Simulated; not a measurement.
# Pt3PrB2, PBE: a self-consistent calculation at fixed positions

Program: an electronic-structure code (development build), plane waves with its own PAW datasets. The cell is a known structure type with other elements put in, at an estimated volume. It was generated, and needn't be a real material.

## Input

Lengths are in Å, energies in eV and positions fractional. Keys for the starting density, mixing and convergence are left out.

```yaml
crystal:
  lattice:
    - [2.785773, 4.825095, 0.0]
    - [-2.785773, 4.825095, 0.0]
    - [0.0, 0.0, 3.167854]
  atoms:
    - { symbol: Pt, position: [0.5, 0.5, 0.5] }
    - { symbol: Pt, position: [0.5, 0.0, 0.5] }
    - { symbol: Pt, position: [0.0, 0.5, 0.5] }
    - { symbol: Pr, position: [0.0, 0.0, 0.0] }
    - { symbol: B, position: [0.3333, 0.3334, 0.0] }
    - { symbol: B, position: [0.6666, 0.6667, 0.0] }
kpoints:
  mp_grid: { grid: [4, 4, 6], shift: [0.0, 0.0, 0.0] }
magnetization:
  spin_polarized: false
scf:
  occupations: { method: fermi_dirac }
  lower_state_search: "off"
hamiltonian:
  pseudopotentials: { kind: paw }
  xc: pbe
basis:
  ecutwfc: 420
```

## Result

- Free energy: -44818.0083 eV per cell, -7469.6680 eV per atom (its zero depends on the PAW datasets)
- Energy extrapolated to zero smearing: -44817.7388 eV per cell
- Valence electrons: 73
- k-points at the start of the run: 28
- Spin: not polarised

Electrons near each atom are the smooth valence density's integral over a sphere (radii in Å: Pt 1.40, Pr 1.40, B 1.15). The spheres may overlap, only waves up to 11 Å⁻¹ are summed, and the values aren't ionic charges.

| Atom | Electrons |
|---|---|
| Pt 1 | 17.28 |
| Pt 2 | 17.28 |
| Pt 3 | 17.28 |
| Pr 4 | 10.52 |
| B 5 | 2.97 |
| B 6 | 2.97 |

Long-wave Fourier components of the smooth valence density, as its integral over the cell times exp(-iG·r), in electrons:

| h k l | d, Å | Re | Im |
|---|---|---|---|
| 0 1 0 | 4.825 | -7.71 | 0.00 |
| 1 0 0 | 4.825 | -7.71 | 0.00 |
| 1 1 0 | 4.825 | -7.71 | 0.00 |
| 0 0 1 | 3.168 | -25.2 | 0.00 |
| 1 -1 0 | 2.786 | -2.86 | 0.00 |
| 1 2 0 | 2.786 | -2.86 | 0.00 |
| 2 1 0 | 2.786 | -2.86 | 0.00 |
| 0 1 1 | 2.648 | 13.0 | 0.00 |
| 0 1 -1 | 2.648 | 13.0 | 0.00 |
| 1 0 1 | 2.648 | 13.0 | 0.00 |
| 1 0 -1 | 2.648 | 13.0 | 0.00 |
| 1 1 1 | 2.648 | 13.0 | 0.00 |
| 1 1 -1 | 2.648 | 13.0 | 0.00 |
| 0 2 0 | 2.413 | 28.4 | 0.00 |

This state isn't known to be the ground state.
